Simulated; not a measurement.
# Sb, r2SCAN50: a self-consistent calculation at fixed positions

Program: an electronic-structure code (development build), plane waves with its own PAW datasets. The system is an isolated atom, molecule or cluster in a periodic box.

## Input

Lengths are in Å, energies in eV and positions fractional. Keys for the starting density, mixing and convergence are left out.

```yaml
crystal:
  lattice:
    - [10.401106, 0.0, 0.0]
    - [0.0, 10.401106, 0.0]
    - [0.0, 0.0, 10.401106]
  atoms:
    - { symbol: Sb, position: [0.5, 0.5, 0.5], spin: 3.0 }
kpoints:
  mp_grid: { grid: [1, 1, 1], shift: [0, 0, 0] }
magnetization:
  spin_polarized: true
scf:
  occupations: { method: gaussian, width: 0.0148 }
hamiltonian:
  pseudopotentials: { kind: paw }
  xc: r2scan50
basis:
  ecutwfc: 500
```

## Result

- Free energy: -6496.7440 eV per cell, -6496.7440 eV per atom (its zero depends on the PAW datasets)
- Valence electrons: 15
- k-points at the start of the run: 1
- Spin: collinear
- Total spin moment of the cell: about 3.0 μB

Electrons near each atom are the smooth valence density's integral over a sphere (radii in Å: Sb 1.40). The spheres may overlap, only waves up to 11 Å⁻¹ are summed, and the values aren't ionic charges. The spin moments are the program's own, from other spheres that don't overlap.

| Atom | Electrons | Spin moment, μB |
|---|---|---|
| Sb 1 | 12.82 | 3.00 |

Long-wave Fourier components of the smooth valence density, as its integral over the cell times exp(-iG·r), in electrons:

| h k l | d, Å | Re | Im |
|---|---|---|---|
| 0 0 1 | 10.401 | -14.2 | 0.00 |
| 0 1 0 | 10.401 | -14.2 | 0.00 |
| 1 0 0 | 10.401 | -14.2 | 0.00 |
| 0 1 1 | 7.355 | 13.4 | 0.00 |
| 0 1 -1 | 7.355 | 13.4 | 0.00 |
| 1 0 1 | 7.355 | 13.4 | 0.00 |
| 1 0 -1 | 7.355 | 13.4 | 0.00 |
| 1 1 0 | 7.355 | 13.4 | 0.00 |
| 1 -1 0 | 7.355 | 13.4 | 0.00 |
| 1 1 1 | 6.005 | -12.8 | 0.00 |
| 1 1 -1 | 6.005 | -12.8 | 0.00 |
| 1 -1 1 | 6.005 | -12.8 | 0.00 |
| 1 -1 -1 | 6.005 | -12.8 | 0.00 |
| 0 0 2 | 5.201 | 12.2 | 0.00 |

This state isn't known to be the ground state.
